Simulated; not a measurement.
# Sr2V2O6, r2SCAN: a self-consistent calculation at fixed positions

Program: an electronic-structure code (development build), plane waves with its own PAW datasets. The cell matches entry 1512119 of the Crystallography Open Database, at 0.999 times its volume per atom.

## Input

Lengths are in Å, energies in eV and positions fractional. Keys for the starting density, mixing and convergence are left out.

```yaml
crystal:
  lattice:
    - [7.67693485, 0.0, 0.0]
    - [0.0, 3.83846742, 0.0]
    - [0.0, 0.0, 3.83846742]
  atoms:
    - { symbol: Sr, position: [0.25, 0.5, 0.5] }
    - { symbol: Sr, position: [0.75, 0.5, 0.5] }
    - { symbol: V, position: [0.0, 0.0, 0.0], spin: 2.0 }
    - { symbol: V, position: [0.5, 0.0, 0.0], spin: 2.0 }
    - { symbol: O, position: [0.25, 0.0, 0.0] }
    - { symbol: O, position: [0.75, 0.0, 0.0] }
    - { symbol: O, position: [0.0, 0.5, 0.0] }
    - { symbol: O, position: [0.5, 0.5, 0.0] }
    - { symbol: O, position: [0.0, 0.0, 0.5] }
    - { symbol: O, position: [0.5, 0.0, 0.5] }
kpoints:
  mp_grid: { grid: [3, 5, 5], shift: [0.0, 0.0, 0.0] }
magnetization:
  spin_polarized: true
scf:
  occupations: { method: fermi_dirac }
hamiltonian:
  pseudopotentials: { kind: paw }
  xc: r2scan
basis:
  ecutwfc: 500
```

## Result

- Free energy: -16370.7215 eV per cell, -1637.0721 eV per atom (its zero depends on the PAW datasets)
- Energy extrapolated to zero smearing: -16370.6872 eV per cell
- Valence electrons: 82
- k-points at the start of the run: 12
- Spin: collinear
- Total spin moment of the cell: about 1.9 μB

Electrons near each atom are the smooth valence density's integral over a sphere (radii in Å: Sr 1.40, V 1.40, O 0.95). The spheres may overlap, only waves up to 11 Å⁻¹ are summed, and the values aren't ionic charges. The spin moments are the program's own, from other spheres that don't overlap.

| Atom | Electrons | Spin moment, μB |
|---|---|---|
| Sr 1 | 8.08 | 0.00 |
| Sr 2 | 8.08 | 0.00 |
| V 3 | 13.48 | 0.79 |
| V 4 | 13.48 | 0.79 |
| O 5 | 5.78 | -0.03 |
| O 6 | 5.78 | -0.03 |
| O 7 | 5.78 | -0.02 |
| O 8 | 5.78 | -0.02 |
| O 9 | 5.78 | -0.02 |
| O 10 | 5.78 | -0.02 |

Long-wave Fourier components of the smooth valence density, as its integral over the cell times exp(-iG·r), in electrons:

| h k l | d, Å | Re | Im |
|---|---|---|---|
| 2 0 0 | 3.838 | 17.3 | 0.00 |
| 0 0 1 | 3.838 | 17.2 | 0.00 |
| 0 1 0 | 3.838 | 17.2 | 0.00 |
| 2 0 1 | 2.714 | 14.8 | 0.00 |
| 2 0 -1 | 2.714 | 14.8 | 0.00 |
| 2 1 0 | 2.714 | 14.8 | 0.00 |
| 2 -1 0 | 2.714 | 14.8 | 0.00 |
| 0 1 1 | 2.714 | 14.8 | 0.00 |
| 0 1 -1 | 2.714 | 14.8 | 0.00 |
| 2 1 1 | 2.216 | -14.1 | 0.00 |
| 2 1 -1 | 2.216 | -14.1 | 0.00 |
| 2 -1 1 | 2.216 | -14.1 | 0.00 |
| 2 -1 -1 | 2.216 | -14.1 | 0.00 |
| 4 0 0 | 1.919 | 32.1 | 0.00 |

This state isn't known to be the ground state.
